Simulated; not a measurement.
# Sr2Rh2S4, PBE with spin-orbit coupling: a self-consistent calculation at fixed positions

Program: an electronic-structure code (development build), plane waves with its own PAW datasets. The cell is a known structure type with other elements put in, then strained and with its atoms displaced. It was generated, and needn't be a real material.

## Input

Lengths are in Å, energies in eV and positions fractional. Keys for the starting density, mixing and convergence are left out.

```yaml
crystal:
  lattice:
    - [3.189138, 3.212699, 0.009009]
    - [3.197767, -3.221259, -0.002887]
    - [-0.008498, -0.016382, -8.855514]
  atoms:
    - { symbol: Sr, position: [0.25445, 0.753035, 0.803991] }
    - { symbol: Sr, position: [0.778091, 0.247751, 0.190211] }
    - { symbol: Rh, position: [0.243666, 0.754773, 0.406343], spin: 1, spin_axis: [-0.00096, -0.00185, -1.0] }
    - { symbol: Rh, position: [0.739739, 0.229071, 0.585679], spin: 1, spin_axis: [-0.00096, -0.00185, -1.0] }
    - { symbol: S, position: [0.225683, 0.758067, 0.13639] }
    - { symbol: S, position: [0.746294, 0.251796, 0.855237] }
    - { symbol: S, position: [0.754889, 0.76404, 0.499327] }
    - { symbol: S, position: [0.2443, 0.263565, 0.506868] }
kpoints:
  mp_grid: { grid: [4, 4, 2], shift: [0.5, 0.5, 0.0] }
magnetization:
  noncollinear: true
  spin_orbit: true
scf:
  occupations: { method: fermi_dirac, width: 0.0417 }
hamiltonian:
  pseudopotentials: { kind: paw_fr }
  xc: pbe
total_charge: 1
basis:
  ecutwfc: 420
```

## Result

- Free energy: -23524.7023 eV per cell, -2940.5878 eV per atom (its zero depends on the PAW datasets)
- Energy extrapolated to zero smearing: -23524.6794 eV per cell
- Valence electrons: 77
- k-points at the start of the run: 32
- Spin: spinor wavefunctions, with every site's spin moment under 0.01 μB

Electrons near each atom are the smooth valence density's integral over a sphere (radii in Å: Sr 1.40, Rh 1.40, S 1.32). The spheres may overlap, only waves up to 11 Å⁻¹ are summed, and the values aren't ionic charges.

| Atom | Electrons |
|---|---|
| Sr 1 | 7.92 |
| Sr 2 | 7.93 |
| Rh 3 | 16.26 |
| Rh 4 | 16.38 |
| S 5 | 5.25 |
| S 6 | 5.24 |
| S 7 | 5.48 |
| S 8 | 5.44 |

Long-wave Fourier components of the smooth valence density, as its integral over the cell times exp(-iG·r), in electrons:

| h k l | d, Å | Re | Im |
|---|---|---|---|
| 0 0 1 | 8.855 | -24.7 | -0.16 |
| 0 1 0 | 4.539 | 2.62 | 0.12 |
| 1 0 0 | 4.527 | 1.50 | -0.09 |
| 0 0 2 | 4.428 | 8.22 | -0.18 |
| 0 1 1 | 4.041 | 6.87 | 0.69 |
| 0 1 -1 | 4.037 | -10.1 | -0.30 |
| 1 0 -1 | 4.037 | 8.91 | 2.14 |
| 1 0 1 | 4.024 | -7.48 | -2.70 |
| 1 -1 0 | 3.217 | -32.4 | 0.80 |
| 1 1 0 | 3.193 | 32.1 | 2.11 |
| 1 0 -2 | 3.172 | -21.1 | 1.14 |
| 0 1 2 | 3.171 | -20.3 | -2.03 |
| 0 1 -2 | 3.167 | 21.7 | 0.27 |
| 1 0 2 | 3.159 | 19.9 | 0.84 |

This state isn't known to be the ground state.
